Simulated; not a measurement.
# IrAlF4, PBE: a self-consistent calculation at fixed positions

Program: an electronic-structure code (development build), plane waves with its own PAW datasets. The cell is a known structure type with other elements put in, at an estimated volume. It was generated, and needn't be a real material.

## Input

Lengths are in Å, energies in eV and positions fractional. Keys for the starting density, mixing and convergence are left out.

```yaml
crystal:
  lattice:
    - [3.392668, 0.0, 0.0]
    - [0.0, 3.392668, 0.0]
    - [0.0, 0.0, 5.962829]
  atoms:
    - { symbol: Ir, position: [0.5, 0.5, 0.5] }
    - { symbol: Al, position: [0.0, 0.0, 0.0] }
    - { symbol: F, position: [0.5, 0.0, 0.0] }
    - { symbol: F, position: [0.0, 0.5, 0.0] }
    - { symbol: F, position: [0.0, 0.0, 0.2737] }
    - { symbol: F, position: [0.0, 0.0, 0.7263] }
kpoints:
  mp_grid: { grid: [5, 5, 3], shift: [0.5, 0.5, 0.0] }
magnetization:
  spin_polarized: false
scf:
  occupations: { method: fermi_dirac }
  lower_state_search: "off"
hamiltonian:
  pseudopotentials: { kind: paw }
  xc: pbe
basis:
  ecutwfc: 420
```

## Result

- Free energy: -15703.7883 eV per cell, -2617.2980 eV per atom (its zero depends on the PAW datasets)
- Energy extrapolated to zero smearing: -15703.6197 eV per cell
- Valence electrons: 48
- k-points at the start of the run: 12
- Spin: not polarised

Electrons near each atom are the smooth valence density's integral over a sphere (radii in Å: Ir 1.40, Al 1.40, F 0.96). The spheres may overlap, only waves up to 11 Å⁻¹ are summed, and the values aren't ionic charges.

| Atom | Electrons |
|---|---|
| Ir 1 | 15.21 |
| Al 2 | 7.68 |
| F 3 | 6.92 |
| F 4 | 6.92 |
| F 5 | 6.78 |
| F 6 | 6.78 |

Long-wave Fourier components of the smooth valence density, as its integral over the cell times exp(-iG·r), in electrons:

| h k l | d, Å | Re | Im |
|---|---|---|---|
| 0 0 1 | 5.963 | -1.42 | 0.00 |
| 0 1 0 | 3.393 | 1.29 | 0.00 |
| 1 0 0 | 3.393 | 1.29 | 0.00 |
| 0 0 2 | 2.981 | 10.8 | 0.00 |
| 0 1 1 | 2.949 | 8.57 | 0.00 |
| 0 1 -1 | 2.949 | 8.57 | 0.00 |
| 1 0 1 | 2.949 | 8.57 | 0.00 |
| 1 0 -1 | 2.949 | 8.57 | 0.00 |
| 1 1 0 | 2.399 | 7.79 | 0.00 |
| 1 -1 0 | 2.399 | 7.79 | 0.00 |
| 0 1 2 | 2.240 | -15.6 | 0.00 |
| 0 1 -2 | 2.240 | -15.6 | 0.00 |
| 1 0 2 | 2.240 | -15.6 | 0.00 |
| 1 0 -2 | 2.240 | -15.6 | 0.00 |

This state isn't known to be the ground state.
